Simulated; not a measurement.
# I2O2Mn, a composed functional: a self-consistent calculation at fixed positions

Program: an electronic-structure code (development build), plane waves with its own PAW datasets. The cell is a known structure type with other elements put in, at an estimated volume. It was generated, and needn't be a real material.

## Input

Lengths are in Å, energies in eV and positions fractional. Keys for the starting density, mixing and convergence are left out.

```yaml
crystal:
  lattice:
    - [3.47638376, 0.0, 0.0]
    - [-1.73819188, 3.01063975, 0.0]
    - [-1.73819188, 1.00354691, 9.57758058]
  atoms:
    - { symbol: I, position: [0.2137, 0.7863, 0.6411] }
    - { symbol: I, position: [0.7863, 0.2137, 0.3589] }
    - { symbol: O, position: [0.3762, 0.6238, 0.1286] }
    - { symbol: O, position: [0.6238, 0.3762, 0.8714] }
    - { symbol: Mn, position: [0.0, 0.0, 0.0], spin: 4.5 }
kpoints:
  mp_grid: { grid: [4, 4, 1], shift: [0, 0, 0] }
magnetization:
  spin_polarized: true
scf:
  occupations: { method: fermi_dirac }
hamiltonian:
  pseudopotentials: { kind: paw }
  xc: { preset: r2scan0, exx: 0.115 }
basis:
  ecutwfc: 500
```

## Result

The hybrid ran on the mesh above. Its free energy and density were then corrected to a 6×6×2 mesh, by adding the change that an r2SCAN run showed between the two meshes.

- Free energy: -20090.9946 eV per cell, -4018.1989 eV per atom (its zero depends on the PAW datasets)
- Valence electrons: 61
- k-points at the start of the run: 7
- Spin: collinear
- Total spin moment of the cell: about 2.6 μB

Electrons near each atom are the smooth valence density's integral over a sphere (radii in Å: I 1.40, O 0.95, Mn 1.40). The spheres may overlap, only waves up to 11 Å⁻¹ are summed, and the values aren't ionic charges. The spin moments are the program's own, from other spheres that don't overlap.

| Atom | Electrons | Spin moment, μB |
|---|---|---|
| I 1 | 14.90 | -0.38 |
| I 2 | 14.90 | -0.38 |
| O 3 | 5.43 | -0.63 |
| O 4 | 5.43 | -0.63 |
| Mn 5 | 13.59 | 4.24 |

Long-wave Fourier components of the smooth valence density, as its integral over the cell times exp(-iG·r), in electrons:

| h k l | d, Å | Re | Im |
|---|---|---|---|
| 0 0 1 | 9.578 | 2.17 | 0.00 |
| 0 0 2 | 4.789 | 6.60 | 0.00 |
| 0 0 3 | 3.192 | 22.3 | 0.00 |
| 0 1 0 | 2.994 | 8.41 | 0.00 |
| 1 0 0 | 2.994 | 8.41 | 0.00 |
| 1 -1 -1 | 2.994 | 8.40 | 0.00 |
| 1 -1 0 | 2.947 | -7.51 | 0.00 |
| 0 1 1 | 2.947 | -7.50 | 0.00 |
| 1 0 -1 | 2.947 | -7.50 | 0.00 |
| 0 1 -1 | 2.777 | 12.8 | 0.00 |
| 1 0 1 | 2.777 | 12.8 | 0.00 |
| 1 -1 -2 | 2.777 | 12.7 | 0.00 |
| 0 1 2 | 2.667 | 31.8 | 0.00 |
| 1 0 -2 | 2.667 | 31.8 | 0.00 |

This state isn't known to be the ground state.
